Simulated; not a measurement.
# Gd8, PBE: a self-consistent calculation at fixed positions

Program: an electronic-structure code (development build), plane waves with its own PAW datasets. The cell is disordered. It was generated, and needn't be a real material.

## Input

Lengths are in Å, energies in eV and positions fractional. Keys for the starting density, mixing and convergence are left out.

```yaml
crystal:
  lattice:
    - [7.043247, 0.1728, 0.532847]
    - [-0.067371, 5.488589, -0.270656]
    - [0.421985, -0.287534, 7.100931]
  atoms:
    - { symbol: Gd, position: [0.7874, 0.696278, 0.318749] }
    - { symbol: Gd, position: [0.893799, 0.592666, 0.741577] }
    - { symbol: Gd, position: [0.666825, 0.172732, 0.107637] }
    - { symbol: Gd, position: [0.457581, 0.654903, 0.972554] }
    - { symbol: Gd, position: [0.523202, 0.312634, 0.564616] }
    - { symbol: Gd, position: [0.135246, 0.284155, 0.279126] }
    - { symbol: Gd, position: [0.12416, 0.10042, 0.828121] }
    - { symbol: Gd, position: [0.323056, 0.799339, 0.42957] }
kpoints:
  mp_grid: { grid: [3, 4, 3], shift: [0.5, 0.5, 0.5] }
magnetization:
  spin_polarized: false
scf:
  occupations: { method: fermi_dirac }
  lower_state_search: "off"
hamiltonian:
  pseudopotentials: { kind: paw }
  xc: pbe
basis:
  ecutwfc: 420
```

## Result

- Free energy: -74600.1289 eV per cell, -9325.0161 eV per atom (its zero depends on the PAW datasets)
- Energy extrapolated to zero smearing: -74597.0052 eV per cell
- Valence electrons: 144
- k-points at the start of the run: 18
- Spin: not polarised

Electrons near each atom are the smooth valence density's integral over a sphere (radii in Å: Gd 1.40). The spheres may overlap, only waves up to 11 Å⁻¹ are summed, and the values aren't ionic charges.

| Atom | Electrons |
|---|---|
| Gd 1 | 15.92 |
| Gd 2 | 15.89 |
| Gd 3 | 15.91 |
| Gd 4 | 15.90 |
| Gd 5 | 15.93 |
| Gd 6 | 15.88 |
| Gd 7 | 15.90 |
| Gd 8 | 15.97 |

Long-wave Fourier components of the smooth valence density, as its integral over the cell times exp(-iG·r), in electrons:

| h k l | d, Å | Re | Im |
|---|---|---|---|
| 0 0 1 | 7.026 | -3.88 | -8.01 |
| 1 0 0 | 7.001 | -8.16 | -0.16 |
| 0 1 0 | 5.472 | -11.1 | -1.52 |
| 1 0 1 | 5.331 | 5.02 | 14.1 |
| 1 0 -1 | 4.656 | -3.43 | -0.53 |
| 0 1 -1 | 4.524 | 7.45 | -1.77 |
| 1 1 0 | 4.356 | -2.45 | -17.6 |
| 1 -1 0 | 4.269 | 9.19 | -9.97 |
| 0 1 1 | 4.136 | 5.66 | -9.05 |
| 1 -1 1 | 3.926 | 23.8 | 27.1 |
| 1 1 1 | 3.719 | 13.9 | 1.63 |
| 1 1 -1 | 3.685 | 4.38 | -13.1 |
| 0 0 2 | 3.513 | -7.76 | 14.7 |
| 2 0 0 | 3.501 | -0.75 | -4.97 |

This state isn't known to be the ground state.
